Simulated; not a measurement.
# Ni4O8H4, PBE +U: a self-consistent calculation at fixed positions

Program: an electronic-structure code (development build), plane waves with its own PAW datasets. The cell is a known structure type with other elements put in, at an estimated volume. It was generated, and needn't be a real material.

## Input

Lengths are in Å, energies in eV and positions fractional. Keys for the starting density, mixing and convergence are left out.

```yaml
crystal:
  lattice:
    - [4.52815292, 4.05895102, 0.0]
    - [4.52815292, -4.05895102, 0.0]
    - [0.0, 0.0, 2.7212613]
  atoms:
    - { symbol: Ni, position: [0.13745, 0.86255, 0.0] }
    - { symbol: Ni, position: [0.63745, 0.36255, 0.0] }
    - { symbol: Ni, position: [0.11255, 0.38745, 0.5] }
    - { symbol: Ni, position: [0.61255, 0.88745, 0.5] }
    - { symbol: O, position: [0.42135, 0.92265, 0.0] }
    - { symbol: O, position: [0.92135, 0.42265, 0.0] }
    - { symbol: O, position: [0.17265, 0.67135, 0.5] }
    - { symbol: O, position: [0.67265, 0.17135, 0.5] }
    - { symbol: O, position: [0.3231, 0.3239, 0.0] }
    - { symbol: O, position: [0.8231, 0.8239, 0.0] }
    - { symbol: O, position: [0.0739, 0.0731, 0.5] }
    - { symbol: O, position: [0.5739, 0.5731, 0.5] }
    - { symbol: H, position: [0.3582, 0.1584, 0.0] }
    - { symbol: H, position: [0.8582, 0.6584, 0.0] }
    - { symbol: H, position: [0.4084, 0.6082, 0.5] }
    - { symbol: H, position: [0.9084, 0.1082, 0.5] }
kpoints:
  mp_grid: { grid: [3, 3, 7], shift: [0.5, 0.5, 0.5] }
magnetization:
  spin_polarized: true
scf:
  occupations: { method: fermi_dirac }
hamiltonian:
  pseudopotentials: { kind: paw }
  xc: pbe
  hubbard:
    projectors: all-electron-ortho-atomic
    sites: [{ species: Ni, l: d, u_eff: 6.53 }]
basis:
  ecutwfc: 420
```

## Result

- Free energy: -27941.8321 eV per cell, -1746.3645 eV per atom (its zero depends on the PAW datasets)
- Energy extrapolated to zero smearing: -27941.7859 eV per cell
- Valence electrons: 124
- k-points at the start of the run: 16
- Spin: collinear
- Total spin moment of the cell: about 4.0 μB

Electrons near each atom are the smooth valence density's integral over a sphere (radii in Å: Ni 1.38, O 0.95, H 0.66). The spheres may overlap, only waves up to 11 Å⁻¹ are summed, and the values aren't ionic charges. The spin moments are the program's own, from other spheres that don't overlap.

| Atom | Electrons | Spin moment, μB |
|---|---|---|
| Ni 1 | 19.55 | 1.11 |
| Ni 2 | 19.55 | 1.11 |
| Ni 3 | 19.55 | 1.11 |
| Ni 4 | 19.55 | 1.11 |
| O 5 | 5.88 | -0.09 |
| O 6 | 5.88 | -0.09 |
| O 7 | 5.88 | -0.09 |
| O 8 | 5.88 | -0.09 |
| O 9 | 5.95 | -0.01 |
| O 10 | 5.95 | -0.01 |
| O 11 | 5.95 | -0.01 |
| O 12 | 5.95 | -0.01 |
| H 13 | 1.05 | 0.00 |
| H 14 | 1.05 | 0.00 |
| H 15 | 1.05 | 0.00 |
| H 16 | 1.05 | 0.00 |

Long-wave Fourier components of the smooth valence density, as the integral over the cell of the density times exp(-iG·r), in electrons:

| h k l | d, Å | Re | Im |
|---|---|---|---|
| 1 -1 0 | 4.059 | -8.55 | 0.00 |
| 0 2 0 | 3.022 | -0.07 | 51.1 |
| 2 0 0 | 3.022 | 0.07 | -51.1 |
| 1 1 1 | 2.333 | 28.2 | -0.38 |
| 1 1 -1 | 2.333 | 28.2 | -0.38 |
| 2 2 0 | 2.264 | 38.2 | -0.87 |
| 1 -1 1 | 2.260 | 0.00 | -46.9 |
| 1 -1 -1 | 2.260 | 0.00 | -46.9 |
| 2 -2 0 | 2.030 | -16.4 | 0.00 |
| 0 2 1 | 2.022 | -7.60 | 20.2 |
| 0 2 -1 | 2.022 | -7.60 | 20.2 |
| 2 0 1 | 2.022 | -7.60 | 20.2 |
| 2 0 -1 | 2.022 | -7.60 | 20.2 |
| 1 3 0 | 1.977 | -4.81 | -22.7 |

This state isn't known to be the ground state.
